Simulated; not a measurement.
# Mn2, PBE: a self-consistent calculation at fixed positions

Program: an electronic-structure code (development build), plane waves with its own PAW datasets. The cell is a known structure type with other elements put in, at an estimated volume. It was generated, and needn't be a real material.

## Input

Lengths are in Å, energies in eV and positions fractional. Keys for the starting density, mixing and convergence are left out.

```yaml
crystal:
  lattice:
    - [3.06354935, 0.0, 0.0]
    - [0.0, 3.06354935, 0.0]
    - [0.0, 0.0, 3.06354935]
  atoms:
    - { symbol: Mn, position: [0.0, 0.0, 0.0], spin: 4.06, spin_axis: [-0.30128, 0.52038, -0.79902] }
    - { symbol: Mn, position: [0.5, 0.5, 0.5], spin: 4.06, spin_axis: [-0.27223, 0.29022, 0.91742] }
kpoints:
  mp_grid: { grid: [6, 6, 6], shift: [0.5, 0.5, 0.5] }
magnetization:
  noncollinear: true
  spin_orbit: false
scf:
  occupations: { method: fermi_dirac, width: 0.0421 }
hamiltonian:
  pseudopotentials: { kind: paw }
  xc: pbe
basis:
  ecutwfc: 420
```

## Result

The moments were held by a constraint that the input above leaves out: spin_locking {"lock_directions": true}.

- Free energy: -7797.0736 eV per cell, -3898.5368 eV per atom (its zero depends on the PAW datasets)
- Energy extrapolated to zero smearing: -7797.0588 eV per cell
- Valence electrons: 30
- k-points at the start of the run: 10
- Spin: spinor wavefunctions
- Total spin moment of the cell: about (-1.7, 2.4, 0.4) μB

Electrons near each atom are the smooth valence density's integral over a sphere (radii in Å: Mn 1.40). The spheres may overlap, only waves up to 11 Å⁻¹ are summed, and the values aren't ionic charges. The spin moments are the program's own, under a smooth weight round each atom that overlaps its neighbours', so an atom can show some of a neighbour's spin and they needn't add up to the total.

| Atom | Electrons | Spin moment (x, y, z), μB |
|---|---|---|
| Mn 1 | 14.39 | -0.86, 1.48, -2.22 |
| Mn 2 | 14.39 | -0.78, 0.84, 2.56 |

Long-wave Fourier components of the smooth valence density, as its integral over the cell times exp(-iG·r), in electrons:

| h k l | d, Å | Re | Im |
|---|---|---|---|
| 0 1 1 | 2.166 | 16.1 | 0.00 |
| 0 1 -1 | 2.166 | 16.1 | 0.00 |
| 1 0 1 | 2.166 | 16.1 | 0.00 |
| 1 0 -1 | 2.166 | 16.1 | 0.00 |
| 1 1 0 | 2.166 | 16.1 | 0.00 |
| 1 -1 0 | 2.166 | 16.1 | 0.00 |
| 0 0 2 | 1.532 | 10.8 | 0.00 |
| 0 2 0 | 1.532 | 10.8 | 0.00 |
| 2 0 0 | 1.532 | 10.8 | 0.00 |
| 1 1 2 | 1.251 | 7.50 | 0.00 |
| 1 1 -2 | 1.251 | 7.50 | 0.00 |
| 1 2 1 | 1.251 | 7.50 | 0.00 |
| 1 2 -1 | 1.251 | 7.50 | 0.00 |
| 1 -2 1 | 1.251 | 7.50 | 0.00 |
